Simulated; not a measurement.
# K2Au8Sn4, a composed functional: a self-consistent calculation at fixed positions

Program: an electronic-structure code (development build), plane waves with its own PAW datasets. The cell is a slab in vacuum. It was generated, and needn't be a real material.

## Input

Lengths are in Å, energies in eV and positions fractional. Keys for the starting density, mixing and convergence are left out.

```yaml
crystal:
  lattice:
    - [7.242241, 0.0, 0.0]
    - [-2.138033, 6.93469, 0.0]
    - [0.0, 0.0, 15.55895]
  atoms:
    - { symbol: K, position: [0.904285, 0.117658, 0.308276] }
    - { symbol: K, position: [0.660828, 0.367471, 0.114719] }
    - { symbol: Au, position: [0.251484, 0.037996, 0.216701] }
    - { symbol: Au, position: [0.36249, 0.937827, 0.038219] }
    - { symbol: Au, position: [0.116885, 0.574679, 0.096925] }
    - { symbol: Au, position: [0.845393, 0.812639, 0.153309] }
    - { symbol: Au, position: [0.714294, 0.018443, 0.020324] }
    - { symbol: Au, position: [0.258265, 0.397395, 0.226287] }
    - { symbol: Au, position: [0.665021, 0.64341, 0.300026] }
    - { symbol: Au, position: [0.416077, 0.882003, 0.326075] }
    - { symbol: Sn, position: [0.427604, 0.270788, 0.350878] }
    - { symbol: Sn, position: [0.046214, 0.64313, 0.266785] }
    - { symbol: Sn, position: [0.106452, 0.197976, 0.086609] }
    - { symbol: Sn, position: [0.447644, 0.764177, 0.161273] }
kpoints:
  mp_grid: { grid: [3, 3, 1], shift: [0.5, 0.5, 0.0] }
magnetization:
  spin_polarized: false
scf:
  occupations: { method: fermi_dirac }
  lower_state_search: "off"
hamiltonian:
  pseudopotentials: { kind: paw }
  xc: { exchange: { pbe: 0.16, slater: 0.84 }, correlation: pbe }
basis:
  ecutwfc: 420
```

## Result

- Free energy: -129045.9535 eV per cell, -9217.5681 eV per atom (its zero depends on the PAW datasets)
- Energy extrapolated to zero smearing: -129045.8553 eV per cell
- Valence electrons: 226
- k-points at the start of the run: 5
- Spin: not polarised

Electrons near each atom are the smooth valence density's integral over a sphere (radii in Å: K 1.40, Au 1.40, Sn 1.40). The spheres may overlap, only waves up to 11 Å⁻¹ are summed, and the values aren't ionic charges.

| Atom | Electrons |
|---|---|
| K 1 | 7.87 |
| K 2 | 7.87 |
| Au 3 | 18.06 |
| Au 4 | 17.95 |
| Au 5 | 17.91 |
| Au 6 | 17.82 |
| Au 7 | 17.83 |
| Au 8 | 18.08 |
| Au 9 | 17.79 |
| Au 10 | 17.89 |
| Sn 11 | 12.23 |
| Sn 12 | 12.27 |
| Sn 13 | 12.25 |
| Sn 14 | 12.48 |

Long-wave Fourier components of the smooth valence density, as its integral over the cell times exp(-iG·r), in electrons:

| h k l | d, Å | Re | Im |
|---|---|---|---|
| 0 0 1 | 15.559 | 67.6 | -161 |
| 0 0 2 | 7.779 | -45.5 | -43.5 |
| 0 1 0 | 6.935 | 25.5 | 26.2 |
| 1 0 0 | 6.921 | -16.3 | -31.5 |
| 0 1 1 | 6.334 | 44.8 | 5.63 |
| 0 1 -1 | 6.334 | -0.91 | 10.4 |
| 1 0 1 | 6.323 | -16.8 | 3.44 |
| 1 0 -1 | 6.323 | 42.2 | -14.8 |
| 1 -1 0 | 5.833 | -3.78 | 7.54 |
| 1 -1 1 | 5.462 | -20.1 | 4.74 |
| 1 -1 -1 | 5.462 | -15.2 | 29.1 |
| 0 0 3 | 5.186 | 24.4 | -4.99 |
| 0 1 2 | 5.177 | 34.5 | -15.9 |
| 0 1 -2 | 5.177 | 14.9 | -14.2 |

This state isn't known to be the ground state.
